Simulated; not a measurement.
# Rb3AuO, r2SCAN with spin-orbit coupling: a self-consistent calculation at fixed positions

Program: an electronic-structure code (development build), plane waves with its own PAW datasets. The cell is a crystal's, with a point defect. It was generated, and needn't be a real material.

## Input

Lengths are in Å, energies in eV and positions fractional. Keys for the starting density, mixing and convergence are left out.

```yaml
crystal:
  lattice:
    - [5.530909, 0.001872, -0.001864]
    - [0.001872, 5.529696, 0.00201]
    - [-0.001864, 0.00201, 5.532839]
  atoms:
    - { symbol: Rb, position: [0.474528, 0.472747, 0.021229] }
    - { symbol: Au, position: [0.027195, 0.517759, 0.467232] }
    - { symbol: Rb, position: [0.490095, 0.932482, 0.544944] }
    - { symbol: Rb, position: [0.955294, 0.023548, 0.015821] }
    - { symbol: O, position: [0.512277, 0.494276, 0.505083] }
kpoints:
  mp_grid: { grid: [3, 3, 3], shift: [0.5, 0.5, 0.5] }
magnetization:
  noncollinear: true
  spin_orbit: true
scf:
  occupations: { method: fermi_dirac }
hamiltonian:
  pseudopotentials: { kind: paw_fr }
  xc: r2scan
basis:
  ecutwfc: 500
```

## Result

- Free energy: -23527.5191 eV per cell, -4705.5038 eV per atom (its zero depends on the PAW datasets)
- Energy extrapolated to zero smearing: -23527.4793 eV per cell
- Valence electrons: 52
- k-points at the start of the run: 14
- Spin: spinor wavefunctions, with every site's spin moment under 0.01 μB

Electrons near each atom are the smooth valence density's integral over a sphere (radii in Å: Rb 1.40, Au 1.40, O 0.95). The spheres may overlap, only waves up to 11 Å⁻¹ are summed, and the values aren't ionic charges.

| Atom | Electrons |
|---|---|
| Rb 1 | 7.50 |
| Au 2 | 17.68 |
| Rb 3 | 7.53 |
| Rb 4 | 7.45 |
| O 5 | 5.46 |

Long-wave Fourier components of the smooth valence density, as the integral over the cell of the density times exp(-iG·r), in electrons:

| h k l | d, Å | Re | Im |
|---|---|---|---|
| 0 0 1 | 5.533 | -15.2 | -2.88 |
| 1 0 0 | 5.531 | 3.35 | -1.98 |
| 0 1 0 | 5.530 | -16.2 | 2.26 |
| 1 0 -1 | 3.913 | -2.93 | 7.33 |
| 0 1 1 | 3.913 | 13.8 | -0.91 |
| 1 1 0 | 3.912 | -2.63 | 3.76 |
| 1 0 1 | 3.910 | -3.70 | -1.53 |
| 0 1 -1 | 3.910 | 14.8 | -9.56 |
| 1 -1 0 | 3.909 | -3.64 | 4.27 |
| 1 1 1 | 3.194 | 20.9 | 1.33 |
| 1 -1 -1 | 3.194 | 20.1 | -0.36 |
| 1 1 -1 | 3.194 | 17.8 | 0.37 |
| 1 -1 1 | 3.191 | 19.8 | 0.68 |
| 0 0 2 | 2.766 | 24.5 | 0.37 |

A later search on this cell and these settings reached a state 8.8 meV per atom lower, so the state above isn't the ground state.
